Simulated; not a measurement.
# F6BaBi, r2SCAN: a self-consistent calculation at fixed positions

Program: an electronic-structure code (development build), plane waves with its own PAW datasets. The cell is a known structure type with other elements put in, at an estimated volume. It was generated, and needn't be a real material.

## Input

Lengths are in Å, energies in eV and positions fractional. Keys for the starting density, mixing and convergence are left out.

```yaml
crystal:
  lattice:
    - [5.012049, 0.0, 0.0]
    - [-0.596051, 4.976482, 0.0]
    - [-0.596051, -0.671705, 4.930941]
  atoms:
    - { symbol: F, position: [0.272, 0.272, 0.861] }
    - { symbol: F, position: [0.861, 0.272, 0.272] }
    - { symbol: F, position: [0.272, 0.861, 0.272] }
    - { symbol: F, position: [0.728, 0.728, 0.139] }
    - { symbol: F, position: [0.728, 0.139, 0.728] }
    - { symbol: F, position: [0.139, 0.728, 0.728] }
    - { symbol: Ba, position: [0.5, 0.5, 0.5] }
    - { symbol: Bi, position: [0.0, 0.0, 0.0] }
kpoints:
  mp_grid: { grid: [4, 4, 4], shift: [0.5, 0.5, 0.5] }
magnetization:
  spin_polarized: false
scf:
  occupations: { method: fermi_dirac }
  lower_state_search: "off"
hamiltonian:
  pseudopotentials: { kind: paw }
  xc: r2scan
basis:
  ecutwfc: 500
```

## Result

- Free energy: -23238.8556 eV per cell, -2904.8570 eV per atom (its zero depends on the PAW datasets)
- Energy extrapolated to zero smearing: -23238.7957 eV per cell
- Valence electrons: 67
- k-points at the start of the run: 10
- Spin: not polarised

Electrons near each atom are the smooth valence density's integral over a sphere (radii in Å: F 0.96, Ba 1.40, Bi 1.40). The spheres may overlap, only waves up to 11 Å⁻¹ are summed, and the values aren't ionic charges.

| Atom | Electrons |
|---|---|
| F 1 | 6.75 |
| F 2 | 6.75 |
| F 3 | 6.75 |
| F 4 | 6.75 |
| F 5 | 6.75 |
| F 6 | 6.75 |
| Ba 7 | 7.35 |
| Bi 8 | 13.14 |

Long-wave Fourier components of the smooth valence density, as its integral over the cell times exp(-iG·r), in electrons:

| h k l | d, Å | Re | Im |
|---|---|---|---|
| 0 1 0 | 4.931 | 9.58 | 0.00 |
| 0 0 1 | 4.931 | 9.58 | 0.00 |
| 1 0 0 | 4.931 | 9.58 | 0.00 |
| 0 1 -1 | 3.749 | 5.66 | 0.00 |
| 1 0 -1 | 3.749 | 5.66 | 0.00 |
| 1 -1 0 | 3.749 | 5.66 | 0.00 |
| 0 1 1 | 3.273 | 16.9 | 0.00 |
| 1 1 0 | 3.273 | 16.9 | 0.00 |
| 1 0 1 | 3.273 | 16.9 | 0.00 |
| 1 1 -1 | 2.984 | 14.0 | 0.00 |
| 1 -1 1 | 2.984 | 14.0 | 0.00 |
| 1 -1 -1 | 2.984 | 14.0 | 0.00 |
| 1 1 1 | 2.526 | -20.5 | 0.00 |
| 0 2 0 | 2.466 | -11.9 | 0.00 |

This state isn't known to be the ground state.
